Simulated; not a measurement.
# Sr2SbMnSe6, r2SCAN: a self-consistent calculation at fixed positions

Program: an electronic-structure code (development build), plane waves with its own PAW datasets. The cell is a known structure type with other elements put in, then strained and with its atoms displaced. It was generated, and needn't be a real material.

## Input

Lengths are in Å, energies in eV and positions fractional. Keys for the starting density, mixing and convergence are left out.

```yaml
crystal:
  lattice:
    - [0.17923, 6.647782, -0.060687]
    - [6.835474, 0.17923, -0.079067]
    - [3.564863, 3.457649, -4.624804]
  atoms:
    - { symbol: Sr, position: [0.240599, 0.774737, 0.474723] }
    - { symbol: Sr, position: [0.764187, 0.215293, 0.520998] }
    - { symbol: Sb, position: [0.993055, 0.985696, 0.978358] }
    - { symbol: Mn, position: [0.508343, 0.511027, 0.005017] }
    - { symbol: Se, position: [0.801582, 0.774637, 0.479571] }
    - { symbol: Se, position: [0.251859, 0.225701, 0.526689] }
    - { symbol: Se, position: [0.250795, 0.281759, 0.986011] }
    - { symbol: Se, position: [0.237949, 0.795992, 0.967703] }
    - { symbol: Se, position: [0.781587, 0.770229, 0.947206] }
    - { symbol: Se, position: [0.775488, 0.268056, 0.94193] }
kpoints:
  mp_grid: { grid: [4, 4, 4], shift: [0.5, 0.5, 0.5] }
magnetization:
  spin_polarized: true
  magnetic_field: 162.29
scf:
  occupations: { method: gaussian, width: 0.0153 }
hamiltonian:
  pseudopotentials: { kind: paw }
  xc: r2scan
basis:
  ecutwfc: 500
```

## Result

- Free energy: -50381.1908 eV per cell, -5038.1191 eV per atom (its zero depends on the PAW datasets)
- Energy extrapolated to zero smearing: -50381.1907 eV per cell
- Valence electrons: 146
- k-points at the start of the run: 32
- Spin: collinear
- Total spin moment of the cell: about 4.2 μB

Electrons near each atom are the smooth valence density's integral over a sphere (radii in Å: Sr 1.40, Sb 1.40, Mn 1.40, Se 1.40). The spheres may overlap, only waves up to 11 Å⁻¹ are summed, and the values aren't ionic charges. The spin moments are the program's own, from other spheres that don't overlap.

| Atom | Electrons | Spin moment, μB |
|---|---|---|
| Sr 1 | 8.03 | 0.01 |
| Sr 2 | 8.05 | 0.01 |
| Sb 3 | 14.62 | 0.03 |
| Mn 4 | 14.59 | 3.64 |
| Se 5 | 15.45 | -0.03 |
| Se 6 | 15.81 | 0.02 |
| Se 7 | 15.22 | -0.05 |
| Se 8 | 15.84 | 0.02 |
| Se 9 | 15.64 | 0.03 |
| Se 10 | 15.43 | 0.00 |

Long-wave Fourier components of the smooth valence density, as its integral over the cell times exp(-iG·r), in electrons:

| h k l | d, Å | Re | Im |
|---|---|---|---|
| 0 1 1 | 5.525 | -1.58 | 4.18 |
| 1 0 1 | 5.412 | -4.19 | 3.42 |
| 0 1 0 | 5.402 | 7.65 | 1.67 |
| 1 0 0 | 5.320 | 10.6 | -0.03 |
| 1 1 1 | 4.891 | 36.4 | -1.66 |
| 1 -1 0 | 4.639 | 38.1 | -6.71 |
| 0 0 1 | 4.553 | 35.6 | 14.6 |
| 0 2 1 | 3.413 | 7.84 | 6.88 |
| 1 1 2 | 3.384 | 6.03 | 11.0 |
| 2 0 1 | 3.320 | 5.51 | -12.3 |
| 1 1 0 | 3.284 | 8.53 | 4.42 |
| 1 -1 -1 | 3.255 | 7.48 | 1.07 |
| 1 -1 1 | 3.244 | 8.34 | 0.91 |
| 1 2 2 | 2.964 | 3.81 | 8.06 |

This state isn't known to be the ground state.
